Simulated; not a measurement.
# Se2Fe2, PBE with spin-orbit coupling: a self-consistent calculation at fixed positions

Program: an electronic-structure code (development build), plane waves with its own PAW datasets. The cell is a known structure type with other elements put in, at an estimated volume. It was generated, and needn't be a real material.

## Input

Lengths are in Å, energies in eV and positions fractional. Keys for the starting density, mixing and convergence are left out.

```yaml
crystal:
  lattice:
    - [1.760301, 3.04893, 0.0]
    - [-1.760301, 3.04893, 0.0]
    - [0.0, 0.0, 5.903779]
  atoms:
    - { symbol: Se, position: [0.0, 0.0, 0.0] }
    - { symbol: Se, position: [0.0, 0.0, 0.5] }
    - { symbol: Fe, position: [0.3333, 0.3334, 0.25], spin: 2.74, spin_axis: [-0.40966, -0.08277, -0.90848] }
    - { symbol: Fe, position: [0.6666, 0.6667, 0.75], spin: 2.74, spin_axis: [0.66629, 0.1972, 0.71914] }
kpoints:
  mp_grid: { grid: [6, 6, 3], shift: [0.0, 0.0, 0.0] }
magnetization:
  noncollinear: true
  spin_orbit: true
scf:
  occupations: { method: fermi_dirac }
hamiltonian:
  pseudopotentials: { kind: paw_fr }
  xc: pbe
basis:
  ecutwfc: 420
```

## Result

The moments were held by a constraint that the input above leaves out: spin_locking {"lock_directions": true}.

- Free energy: -19899.1230 eV per cell, -4974.7807 eV per atom (its zero depends on the PAW datasets)
- Energy extrapolated to zero smearing: -19899.0697 eV per cell
- Valence electrons: 64
- k-points at the start of the run: 108
- Spin: spinor wavefunctions
- Total spin moment of the cell: about (0.7, 0.3, -0.5) μB

Electrons near each atom are the smooth valence density's integral over a sphere (radii in Å: Se 1.40, Fe 1.40). The spheres may overlap, only waves up to 11 Å⁻¹ are summed, and the values aren't ionic charges. The spin moments are the program's own, under a smooth weight round each atom that overlaps its neighbours', so an atom can show some of a neighbour's spin and they needn't add up to the total.

| Atom | Electrons | Spin moment (x, y, z), μB |
|---|---|---|
| Se 1 | 15.27 | 0.01, 0.01, -0.01 |
| Se 2 | 15.27 | 0.01, 0.01, -0.01 |
| Fe 3 | 15.57 | -1.07, -0.22, -2.36 |
| Fe 4 | 15.57 | 1.73, 0.51, 1.87 |

Long-wave Fourier components of the smooth valence density, as its integral over the cell times exp(-iG·r), in electrons:

| h k l | d, Å | Re | Im |
|---|---|---|---|
| 0 1 0 | 3.049 | 10.4 | 0.00 |
| 1 0 0 | 3.049 | 10.4 | 0.00 |
| 1 1 0 | 3.049 | 10.5 | 0.00 |
| 0 0 2 | 2.952 | -1.02 | 0.00 |
| 0 1 1 | 2.709 | -18.6 | 0.01 |
| 0 1 -1 | 2.709 | 18.6 | -0.01 |
| 1 0 1 | 2.709 | -18.6 | -0.01 |
| 1 0 -1 | 2.709 | 18.6 | 0.01 |
| 1 1 1 | 2.709 | 18.6 | 0.00 |
| 1 1 -1 | 2.709 | -18.6 | 0.00 |
| 0 1 2 | 2.121 | 25.4 | 0.00 |
| 0 1 -2 | 2.121 | 25.4 | 0.00 |
| 1 0 2 | 2.121 | 25.4 | 0.00 |
| 1 0 -2 | 2.121 | 25.4 | 0.00 |
